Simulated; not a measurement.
# Ti2Sb2, PBE: a self-consistent calculation at fixed positions

Program: an electronic-structure code (development build), plane waves with its own PAW datasets. The cell is a known structure type with other elements put in, at an estimated volume. It was generated, and needn't be a real material.

## Input

Lengths are in Å, energies in eV and positions fractional. Keys for the starting density, mixing and convergence are left out.

```yaml
crystal:
  lattice:
    - [2.89617797, 2.89617797, 0.0]
    - [-2.89617797, 2.89617797, 0.0]
    - [0.0, 0.0, 5.79235594]
  atoms:
    - { symbol: Ti, position: [0.0, 0.0, 0.0] }
    - { symbol: Ti, position: [0.5, 0.5, 0.5] }
    - { symbol: Sb, position: [0.0, 0.0, 0.5] }
    - { symbol: Sb, position: [0.5, 0.5, 0.0] }
kpoints:
  mp_grid: { grid: [5, 5, 3], shift: [0.5, 0.5, 0.5] }
magnetization:
  spin_polarized: false
scf:
  occupations: { method: fermi_dirac }
hamiltonian:
  pseudopotentials: { kind: paw }
  xc: pbe
basis:
  ecutwfc: 420
```

## Result

- Free energy: -17969.4007 eV per cell, -4492.3502 eV per atom (its zero depends on the PAW datasets)
- Energy extrapolated to zero smearing: -17969.3287 eV per cell
- Valence electrons: 54
- k-points at the start of the run: 12
- Spin: not polarised

Electrons near each atom are the smooth valence density's integral over a sphere (radii in Å: Ti 1.40, Sb 1.40). The spheres may overlap, only waves up to 11 Å⁻¹ are summed, and the values aren't ionic charges.

| Atom | Electrons |
|---|---|
| Ti 1 | 10.63 |
| Ti 2 | 10.63 |
| Sb 3 | 13.24 |
| Sb 4 | 13.24 |

Long-wave Fourier components of the smooth valence density, as the integral over the cell of the density times exp(-iG·r), in electrons:

| h k l | d, Å | Re | Im |
|---|---|---|---|
| 0 1 1 | 3.344 | -3.71 | 0.00 |
| 0 1 -1 | 3.344 | -3.71 | 0.00 |
| 1 0 1 | 3.344 | -3.71 | 0.00 |
| 1 0 -1 | 3.344 | -3.71 | 0.00 |
| 0 0 2 | 2.896 | 31.2 | 0.00 |
| 1 1 0 | 2.896 | 31.2 | 0.00 |
| 1 -1 0 | 2.896 | 31.2 | 0.00 |
| 0 2 0 | 2.048 | 22.0 | 0.00 |
| 1 1 2 | 2.048 | 22.0 | 0.00 |
| 1 1 -2 | 2.048 | 22.0 | 0.00 |
| 1 -1 2 | 2.048 | 22.0 | 0.00 |
| 1 -1 -2 | 2.048 | 22.0 | 0.00 |
| 2 0 0 | 2.048 | 22.0 | 0.00 |
| 0 1 3 | 1.746 | -1.71 | 0.00 |

This state isn't known to be the ground state.
